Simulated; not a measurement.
# Al2B2O6, r2SCAN: a self-consistent calculation at fixed positions

Program: an electronic-structure code (development build), plane waves with its own PAW datasets. The cell matches entry 9011182 of the Crystallography Open Database, at 1.016 times its volume per atom.

## Input

Lengths are in Å, energies in eV and positions fractional. Keys for the starting density, mixing and convergence are left out.

```yaml
crystal:
  lattice:
    - [4.488159, 0.0, 0.0]
    - [-2.244079, 3.886865, 0.0]
    - [-2.244079, 1.295622, 4.606672]
  atoms:
    - { symbol: Al, position: [0.0, 0.0, 0.0] }
    - { symbol: Al, position: [0.5, 0.5, 0.5] }
    - { symbol: B, position: [0.25, 0.75, 0.75] }
    - { symbol: B, position: [0.75, 0.25, 0.25] }
    - { symbol: O, position: [0.94096, 0.75, 0.75] }
    - { symbol: O, position: [0.25, 0.44096, 0.75] }
    - { symbol: O, position: [0.55904, 0.05904, 0.75] }
    - { symbol: O, position: [0.05904, 0.25, 0.25] }
    - { symbol: O, position: [0.75, 0.55904, 0.25] }
    - { symbol: O, position: [0.44096, 0.94096, 0.25] }
kpoints:
  mp_grid: { grid: [5, 5, 4], shift: [0.0, 0.0, 0.0] }
magnetization:
  spin_polarized: false
scf:
  occupations: { method: fermi_dirac, width: 0.0497 }
  lower_state_search: "off"
hamiltonian:
  pseudopotentials: { kind: paw }
  xc: r2scan
basis:
  ecutwfc: 500
```

## Result

- Free energy: -4819.3738 eV per cell, -481.9374 eV per atom (its zero depends on the PAW datasets)
- Energy extrapolated to zero smearing: -4819.3738 eV per cell
- Valence electrons: 48
- k-points at the start of the run: 33
- Spin: not polarised

Electrons near each atom are the smooth valence density's integral over a sphere (radii in Å: Al 1.40, B 1.15, O 0.95). The spheres may overlap, only waves up to 11 Å⁻¹ are summed, and the values aren't ionic charges.

| Atom | Electrons |
|---|---|
| Al 1 | 3.43 |
| Al 2 | 3.43 |
| B 3 | 5.19 |
| B 4 | 5.19 |
| O 5 | 6.01 |
| O 6 | 6.01 |
| O 7 | 6.01 |
| O 8 | 6.01 |
| O 9 | 6.01 |
| O 10 | 6.01 |

Long-wave Fourier components of the smooth valence density, as its integral over the cell times exp(-iG·r), in electrons:

| h k l | d, Å | Re | Im |
|---|---|---|---|
| 1 0 -1 | 3.388 | -4.08 | 0.00 |
| 1 -1 0 | 3.388 | -4.08 | 0.00 |
| 0 1 1 | 3.388 | -4.08 | 0.00 |
| 0 1 -1 | 2.582 | 4.29 | 0.00 |
| 1 0 1 | 2.582 | 4.29 | 0.00 |
| 1 -1 -2 | 2.582 | 4.29 | 0.00 |
| 0 0 2 | 2.303 | -23.5 | 0.00 |
| 1 1 0 | 2.244 | -9.24 | 0.00 |
| 1 -2 -1 | 2.244 | -9.24 | 0.00 |
| 2 -1 -1 | 2.244 | -9.24 | 0.00 |
| 2 -1 -2 | 2.017 | -16.0 | 0.00 |
| 1 1 -1 | 2.017 | 16.0 | 0.00 |
| 1 -2 0 | 2.017 | -16.0 | 0.00 |
| 2 -1 0 | 2.017 | 16.0 | 0.00 |

This state isn't known to be the ground state.
